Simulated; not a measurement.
# Se2LaCs, PBE: a self-consistent calculation at fixed positions

Program: an electronic-structure code (development build), plane waves with its own PAW datasets. The cell is a known structure type with other elements put in, then strained and with its atoms displaced. It was generated, and needn't be a real material.

## Input

Lengths are in Å, energies in eV and positions fractional. Keys for the starting density, mixing and convergence are left out.

```yaml
crystal:
  lattice:
    - [4.435973, 0.116921, -0.031253]
    - [-2.11673, 3.737095, -0.025028]
    - [-0.123245, -2.614091, 8.111141]
  atoms:
    - { symbol: Se, position: [0.307969, 0.471089, 0.688881] }
    - { symbol: Se, position: [0.734825, 0.542356, 0.248307] }
    - { symbol: La, position: [0.472936, 0.996712, 0.543727] }
    - { symbol: Cs, position: [0.925604, 0.909225, 0.000534] }
kpoints:
  mp_grid: { grid: [5, 5, 3], shift: [0.5, 0.0, 0.0] }
magnetization:
  spin_polarized: false
scf:
  occupations: { method: fermi_dirac, width: 0.0819 }
  lower_state_search: "off"
hamiltonian:
  pseudopotentials: { kind: paw }
  xc: pbe
basis:
  ecutwfc: 420
```

## Result

- Free energy: -22863.6226 eV per cell, -5715.9057 eV per atom (its zero depends on the PAW datasets)
- Energy extrapolated to zero smearing: -22863.6225 eV per cell
- Valence electrons: 52
- k-points at the start of the run: 38
- Spin: not polarised

Electrons near each atom are the smooth valence density's integral over a sphere (radii in Å: Se 1.40, La 1.40, Cs 1.40). The spheres may overlap, only waves up to 11 Å⁻¹ are summed, and the values aren't ionic charges.

| Atom | Electrons |
|---|---|
| Se 1 | 15.36 |
| Se 2 | 14.99 |
| La 3 | 8.30 |
| Cs 4 | 6.75 |

Long-wave Fourier components of the smooth valence density, as its integral over the cell times exp(-iG·r), in electrons:

| h k l | d, Å | Re | Im |
|---|---|---|---|
| 0 0 1 | 8.082 | -6.88 | 1.20 |
| 0 0 2 | 4.041 | -12.3 | -12.3 |
| 1 0 0 | 3.853 | -7.28 | 1.79 |
| 0 1 -1 | 3.757 | -2.43 | 0.98 |
| 1 0 -1 | 3.752 | -12.7 | 11.8 |
| 1 -1 0 | 3.697 | 9.80 | -2.24 |
| 0 1 0 | 3.597 | -15.1 | 3.34 |
| 1 -1 1 | 3.573 | -14.1 | -3.48 |
| 1 0 1 | 3.257 | 30.8 | 2.52 |
| 0 1 -2 | 3.244 | 27.4 | -5.37 |
| 1 -1 -1 | 3.185 | 24.8 | -3.84 |
| 1 0 -2 | 3.081 | 10.6 | -7.77 |
| 1 -1 2 | 2.961 | -2.35 | 0.72 |
| 0 1 1 | 2.957 | 7.21 | 3.88 |

This state isn't known to be the ground state.
